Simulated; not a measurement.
# Ti2O4H4, r2SCAN +U: a self-consistent calculation at fixed positions

Program: an electronic-structure code (development build), plane waves with its own PAW datasets. The cell is a known structure type with other elements put in, at an estimated volume. It was generated, and needn't be a real material.

## Input

Lengths are in Å, energies in eV and positions fractional. Keys for the starting density, mixing and convergence are left out.

```yaml
crystal:
  lattice:
    - [2.89357499, 0.0, 0.0]
    - [1.44678699, -6.15739831, 0.0]
    - [0.0, 0.0, -3.73166493]
  atoms:
    - { symbol: Ti, position: [0.6828, 0.6344, 0.75] }
    - { symbol: Ti, position: [0.3172, 0.3656, 0.25] }
    - { symbol: O, position: [0.2902, 0.4196, 0.75] }
    - { symbol: O, position: [0.7098, 0.5804, 0.25] }
    - { symbol: O, position: [0.082, 0.836, 0.75] }
    - { symbol: O, position: [0.918, 0.164, 0.25] }
    - { symbol: H, position: [0.0186, 0.9628, 0.6076] }
    - { symbol: H, position: [0.9814, 0.0372, 0.1076] }
    - { symbol: H, position: [0.9814, 0.0372, 0.3924] }
    - { symbol: H, position: [0.0186, 0.9628, 0.8924] }
kpoints:
  mp_grid: { grid: [6, 3, 5], shift: [0.0, 0.5, 0.0] }
magnetization:
  spin_polarized: false
scf:
  occupations: { method: fermi_dirac }
  lower_state_search: "off"
hamiltonian:
  pseudopotentials: { kind: paw }
  xc: r2scan
  hubbard:
    projectors: all-electron-ortho-atomic
    sites: [{ species: Ti, l: d, u_eff: 4.05 }]
basis:
  ecutwfc: 500
```

## Result

- Free energy: -7334.0908 eV per cell, -733.4091 eV per atom (its zero depends on the PAW datasets)
- Energy extrapolated to zero smearing: -7334.0289 eV per cell
- Valence electrons: 52
- k-points at the start of the run: 30
- Spin: not polarised

Electrons near each atom are the smooth valence density's integral over a sphere (radii in Å: Ti 1.40, O 0.95, H 0.66). The spheres may overlap, only waves up to 11 Å⁻¹ are summed, and the values aren't ionic charges.

| Atom | Electrons |
|---|---|
| Ti 1 | 12.65 |
| Ti 2 | 12.65 |
| O 3 | 6.01 |
| O 4 | 6.01 |
| O 5 | 6.28 |
| O 6 | 6.28 |
| H 7 | 1.29 |
| H 8 | 1.29 |
| H 9 | 1.29 |
| H 10 | 1.29 |

Eigenvalues of the Hubbard occupation matrices (for one spin):

- Ti 1 3d: 0.12 0.19 0.19 0.23 0.59
- Ti 2 3d: 0.12 0.19 0.19 0.23 0.59

Long-wave Fourier components of the smooth valence density, as its integral over the cell times exp(-iG·r), in electrons:

| h k l | d, Å | Re | Im |
|---|---|---|---|
| 0 1 0 | 6.157 | -14.7 | 0.00 |
| 0 1 1 | 3.191 | -15.1 | 0.00 |
| 0 1 -1 | 3.191 | 15.1 | 0.00 |
| 0 2 0 | 3.079 | 1.02 | 0.00 |
| 1 0 0 | 2.817 | 1.66 | 0.00 |
| 1 1 0 | 2.817 | 1.66 | 0.00 |
| 0 2 1 | 2.375 | -1.76 | 0.00 |
| 0 2 -1 | 2.375 | 1.76 | 0.00 |
| 1 2 0 | 2.365 | 18.3 | 0.00 |
| 1 -1 0 | 2.365 | 18.3 | 0.00 |
| 1 0 1 | 2.248 | 0.28 | 0.00 |
| 1 0 -1 | 2.248 | -0.28 | 0.00 |
| 1 1 1 | 2.248 | -0.28 | 0.00 |
| 1 1 -1 | 2.248 | 0.28 | 0.00 |

A later search on this cell and these settings reached a state 8.6 meV per atom lower, so the state above isn't the ground state.
